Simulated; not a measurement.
# Ga4O4H4F4, PBE: a self-consistent calculation at fixed positions

Program: an electronic-structure code (development build), plane waves with its own PAW datasets. The cell is a known structure type with other elements put in, at an estimated volume. It was generated, and needn't be a real material.

## Input

Lengths are in Å, energies in eV and positions fractional. Keys for the starting density, mixing and convergence are left out.

```yaml
crystal:
  lattice:
    - [10.550022, 0.0, 0.0]
    - [0.0, 3.210495, 0.0]
    - [0.0, 0.0, 4.864996]
  atoms:
    - { symbol: Ga, position: [0.13816, 0.75, 0.5313] }
    - { symbol: Ga, position: [0.36184, 0.25, 0.0313] }
    - { symbol: Ga, position: [0.63816, 0.75, 0.9687] }
    - { symbol: Ga, position: [0.86184, 0.25, 0.4687] }
    - { symbol: O, position: [0.449, 0.75, 0.787] }
    - { symbol: O, position: [0.051, 0.25, 0.287] }
    - { symbol: O, position: [0.949, 0.75, 0.713] }
    - { symbol: O, position: [0.551, 0.25, 0.213] }
    - { symbol: H, position: [0.9394, 0.75, 0.9029] }
    - { symbol: H, position: [0.5606, 0.25, 0.4029] }
    - { symbol: H, position: [0.4394, 0.75, 0.5971] }
    - { symbol: H, position: [0.0606, 0.25, 0.0971] }
    - { symbol: F, position: [0.204, 0.25, 0.774] }
    - { symbol: F, position: [0.296, 0.75, 0.274] }
    - { symbol: F, position: [0.704, 0.25, 0.726] }
    - { symbol: F, position: [0.796, 0.75, 0.226] }
kpoints:
  mp_grid: { grid: [2, 6, 4], shift: [0.5, 0.5, 0.5] }
magnetization:
  spin_polarized: false
scf:
  occupations: { method: fermi_dirac }
  lower_state_search: "off"
hamiltonian:
  pseudopotentials: { kind: paw }
  xc: pbe
basis:
  ecutwfc: 420
```

## Result

- Free energy: -20697.7875 eV per cell, -1293.6117 eV per atom (its zero depends on the PAW datasets)
- Energy extrapolated to zero smearing: -20697.7105 eV per cell
- Valence electrons: 108
- k-points at the start of the run: 6
- Spin: not polarised

Electrons near each atom are the smooth valence density's integral over a sphere (radii in Å: Ga 1.40, O 0.95, H 0.66, F 0.96). The spheres may overlap, only waves up to 11 Å⁻¹ are summed, and the values aren't ionic charges.

| Atom | Electrons |
|---|---|
| Ga 1 | 12.04 |
| Ga 2 | 12.04 |
| Ga 3 | 12.04 |
| Ga 4 | 12.04 |
| O 5 | 5.87 |
| O 6 | 5.87 |
| O 7 | 5.87 |
| O 8 | 5.87 |
| H 9 | 1.15 |
| H 10 | 1.15 |
| H 11 | 1.15 |
| H 12 | 1.15 |
| F 13 | 6.73 |
| F 14 | 6.73 |
| F 15 | 6.73 |
| F 16 | 6.73 |

Long-wave Fourier components of the smooth valence density, as its integral over the cell times exp(-iG·r), in electrons:

| h k l | d, Å | Re | Im |
|---|---|---|---|
| 2 0 0 | 5.275 | -9.21 | 0.00 |
| 1 0 1 | 4.418 | -28.4 | 0.00 |
| 1 0 -1 | 4.418 | -28.4 | 0.00 |
| 2 0 1 | 3.576 | 7.79 | 0.00 |
| 2 0 -1 | 3.576 | -7.79 | 0.00 |
| 3 0 1 | 2.850 | 25.5 | 0.00 |
| 3 0 -1 | 2.850 | 25.5 | 0.00 |
| 2 1 0 | 2.743 | 11.2 | 0.00 |
| 2 -1 0 | 2.743 | -11.2 | 0.00 |
| 0 1 1 | 2.680 | -3.77 | 0.00 |
| 0 1 -1 | 2.680 | 3.77 | 0.00 |
| 4 0 0 | 2.638 | -18.9 | 0.00 |
| 1 1 1 | 2.597 | -27.2 | 0.00 |
| 1 1 -1 | 2.597 | -27.2 | 0.00 |

This state isn't known to be the ground state.
